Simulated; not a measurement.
# Rb2BaAl2, r2SCAN with spin-orbit coupling: a self-consistent calculation at fixed positions

Program: an electronic-structure code (development build), plane waves with its own PAW datasets. The cell is a known structure type with other elements put in, at an estimated volume. It was generated, and needn't be a real material.

## Input

Lengths are in Å, energies in eV and positions fractional. Keys for the starting density, mixing and convergence are left out.

```yaml
crystal:
  lattice:
    - [0.0, 4.75579, 0.0]
    - [4.75579, 0.0, 0.0]
    - [2.377895, 2.377895, -7.643982]
  atoms:
    - { symbol: Rb, position: [0.36237, 0.36237, 0.27526] }
    - { symbol: Rb, position: [0.63763, 0.63763, 0.72474] }
    - { symbol: Ba, position: [0.0, 0.0, 0.0] }
    - { symbol: Al, position: [0.75, 0.25, 0.5] }
    - { symbol: Al, position: [0.25, 0.75, 0.5] }
kpoints:
  mp_grid: { grid: [4, 4, 3], shift: [0.0, 0.0, 0.5] }
magnetization:
  noncollinear: true
  spin_orbit: true
scf:
  occupations: { method: fermi_dirac, width: 0.0105 }
hamiltonian:
  pseudopotentials: { kind: paw_fr }
  xc: r2scan
basis:
  ecutwfc: 500
```

## Result

- Free energy: -13574.1291 eV per cell, -2714.8258 eV per atom (its zero depends on the PAW datasets)
- Energy extrapolated to zero smearing: -13574.1268 eV per cell
- Valence electrons: 34
- k-points at the start of the run: 17
- Spin: spinor wavefunctions, with every site's spin moment under 0.01 μB

Electrons near each atom are the smooth valence density's integral over a sphere (radii in Å: Rb 1.40, Ba 1.40, Al 1.40). The spheres may overlap, only waves up to 11 Å⁻¹ are summed, and the values aren't ionic charges.

| Atom | Electrons |
|---|---|
| Rb 1 | 7.63 |
| Rb 2 | 7.63 |
| Ba 3 | 7.33 |
| Al 4 | 1.86 |
| Al 5 | 1.86 |

Long-wave Fourier components of the smooth valence density, as its integral over the cell times exp(-iG·r), in electrons:

| h k l | d, Å | Re | Im |
|---|---|---|---|
| 0 0 1 | 7.644 | 0.76 | 0.00 |
| 0 1 0 | 4.541 | -2.05 | 0.00 |
| 0 1 1 | 4.541 | -2.06 | 0.00 |
| 1 0 0 | 4.541 | -2.05 | 0.00 |
| 1 0 1 | 4.541 | -2.06 | 0.00 |
| 0 0 2 | 3.822 | -3.19 | 0.00 |
| 0 1 2 | 3.477 | 12.5 | 0.00 |
| 0 1 -1 | 3.477 | 12.5 | 0.00 |
| 1 0 2 | 3.477 | 12.5 | 0.00 |
| 1 0 -1 | 3.477 | 12.5 | 0.00 |
| 1 1 1 | 3.363 | 12.0 | 0.00 |
| 1 -1 0 | 3.363 | 12.0 | 0.00 |
| 1 1 0 | 3.078 | 3.12 | 0.00 |
| 1 1 2 | 3.078 | 3.11 | 0.00 |

This state isn't known to be the ground state.
